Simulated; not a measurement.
# SnI4, r2SCAN: a self-consistent calculation at fixed positions

Program: an electronic-structure code (development build), plane waves with its own PAW datasets. The cell is strained, with displaced atoms. It was generated, and needn't be a real material.

## Input

Lengths are in Å, energies in eV and positions fractional. Keys for the starting density, mixing and convergence are left out.

```yaml
crystal:
  lattice:
    - [6.159386, -0.030571, 0.076243]
    - [-0.030571, 5.908363, 0.022848]
    - [0.076243, 0.022848, 5.84197]
  atoms:
    - { symbol: Sn, position: [0.006297, 0.013854, 0.970648] }
    - { symbol: I, position: [0.231387, 0.234277, 0.266471] }
    - { symbol: I, position: [0.769346, 0.773501, 0.25531] }
    - { symbol: I, position: [0.229731, 0.720241, 0.737853] }
    - { symbol: I, position: [0.79204, 0.248816, 0.751816] }
kpoints:
  mp_grid: { grid: [3, 3, 3], shift: [0.5, 0.0, 0.5] }
magnetization:
  spin_polarized: false
scf:
  occupations: { method: fermi_dirac }
  lower_state_search: "off"
hamiltonian:
  pseudopotentials: { kind: paw }
  xc: r2scan
basis:
  ecutwfc: 500
```

## Result

- Free energy: -36151.3367 eV per cell, -7230.2673 eV per atom (its zero depends on the PAW datasets)
- Energy extrapolated to zero smearing: -36151.3367 eV per cell
- Valence electrons: 82
- k-points at the start of the run: 14
- Spin: not polarised

Electrons near each atom are the smooth valence density's integral over a sphere (radii in Å: Sn 1.40, I 1.40). The spheres may overlap, only waves up to 11 Å⁻¹ are summed, and the values aren't ionic charges.

| Atom | Electrons |
|---|---|
| Sn 1 | 12.60 |
| I 2 | 15.15 |
| I 3 | 15.16 |
| I 4 | 15.14 |
| I 5 | 15.29 |

Long-wave Fourier components of the smooth valence density, as the integral over the cell of the density times exp(-iG·r), in electrons:

| h k l | d, Å | Re | Im |
|---|---|---|---|
| 1 0 0 | 6.158 | 21.1 | -0.89 |
| 0 1 0 | 5.908 | 12.7 | -1.26 |
| 0 0 1 | 5.840 | 8.60 | 2.03 |
| 1 0 1 | 4.293 | 10.0 | 5.44 |
| 1 -1 0 | 4.285 | 10.5 | 5.31 |
| 1 1 0 | 4.241 | 9.66 | 0.10 |
| 1 0 -1 | 4.185 | 9.01 | -2.16 |
| 0 1 1 | 4.170 | 10.0 | -4.60 |
| 0 1 -1 | 4.137 | 9.23 | 2.40 |
| 1 -1 1 | 3.475 | 4.78 | -42.8 |
| 1 1 1 | 3.470 | 9.83 | 44.1 |
| 1 -1 -1 | 3.435 | 11.4 | 43.3 |
| 1 1 -1 | 3.394 | 9.27 | -45.8 |
| 2 0 0 | 3.079 | -30.6 | 2.07 |

This state isn't known to be the ground state.
